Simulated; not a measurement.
# Sb2Eu2Mn2F2, r2SCAN: a self-consistent calculation at fixed positions

Program: an electronic-structure code (development build), plane waves with its own PAW datasets. The cell matches entry 1548554 of the Crystallography Open Database, at 1.040 times its volume per atom.

## Input

Lengths are in Å, energies in eV and positions fractional. Keys for the starting density, mixing and convergence are left out.

```yaml
crystal:
  lattice:
    - [4.3683369, 0.0, 0.0]
    - [0.0, 4.3683369, 0.0]
    - [0.0, 0.0, 9.55878057]
  symmetry: { detect: false, time_reversal: true }
  atoms:
    - { symbol: Sb, position: [0.0, 0.5, 0.31903] }
    - { symbol: Sb, position: [0.5, 0.0, 0.68097] }
    - { symbol: Eu, position: [0.5, 0.0, 0.13954], spin: 7.0 }
    - { symbol: Eu, position: [0.0, 0.5, 0.86046], spin: 7.0 }
    - { symbol: Mn, position: [0.0, 0.0, 0.5], spin: 4.5 }
    - { symbol: Mn, position: [0.5, 0.5, 0.5], spin: 4.5 }
    - { symbol: F, position: [0.5, 0.5, 0.0] }
    - { symbol: F, position: [0.0, 0.0, 0.0] }
kpoints:
  mp_grid: { grid: [4, 4, 2], shift: [0.0, 0.0, 0.5] }
magnetization:
  spin_polarized: true
scf:
  occupations: { method: fermi_dirac }
  lower_state_search: standard
hamiltonian:
  pseudopotentials: { kind: paw }
  xc: r2scan
basis:
  ecutwfc: 500
```

## Result

- Free energy: -39996.3152 eV per cell, -4999.5394 eV per atom (its zero depends on the PAW datasets)
- Energy extrapolated to zero smearing: -39996.2741 eV per cell
- Valence electrons: 108
- k-points at the start of the run: 16
- Spin: collinear
- Total spin moment of the cell: about 14.0 μB

Electrons near each atom are the smooth valence density's integral over a sphere (radii in Å: Sb 1.40, Eu 1.40, Mn 1.40, F 0.96). The spheres may overlap, only waves up to 11 Å⁻¹ are summed, and the values aren't ionic charges. The spin moments are the program's own, from other spheres that don't overlap.

| Atom | Electrons | Spin moment, μB |
|---|---|---|
| Sb 1 | 13.29 | -0.02 |
| Sb 2 | 13.29 | -0.02 |
| Eu 3 | 14.74 | 6.75 |
| Eu 4 | 14.74 | 6.75 |
| Mn 5 | 14.00 | -4.16 |
| Mn 6 | 14.00 | 4.18 |
| F 7 | 6.73 | -0.02 |
| F 8 | 6.73 | -0.01 |

Long-wave Fourier components of the smooth valence density, as its integral over the cell times exp(-iG·r), in electrons:

| h k l | d, Å | Re | Im |
|---|---|---|---|
| 0 0 1 | 9.559 | -6.69 | 0.00 |
| 0 0 2 | 4.779 | 17.9 | 0.00 |
| 0 1 1 | 3.973 | -0.01 | 1.54 |
| 0 1 -1 | 3.973 | -0.01 | -1.54 |
| 1 0 1 | 3.973 | -0.01 | -1.54 |
| 1 0 -1 | 3.973 | -0.01 | 1.54 |
| 0 1 2 | 3.224 | 0.01 | -34.8 |
| 0 1 -2 | 3.224 | 0.01 | 34.8 |
| 1 0 2 | 3.224 | 0.01 | 34.8 |
| 1 0 -2 | 3.224 | 0.01 | -34.8 |
| 0 0 3 | 3.186 | -9.93 | 0.00 |
| 1 1 0 | 3.089 | -6.08 | 0.00 |
| 1 -1 0 | 3.089 | -6.08 | 0.00 |
| 1 1 1 | 2.939 | -14.4 | 0.00 |

This state isn't known to be the ground state.
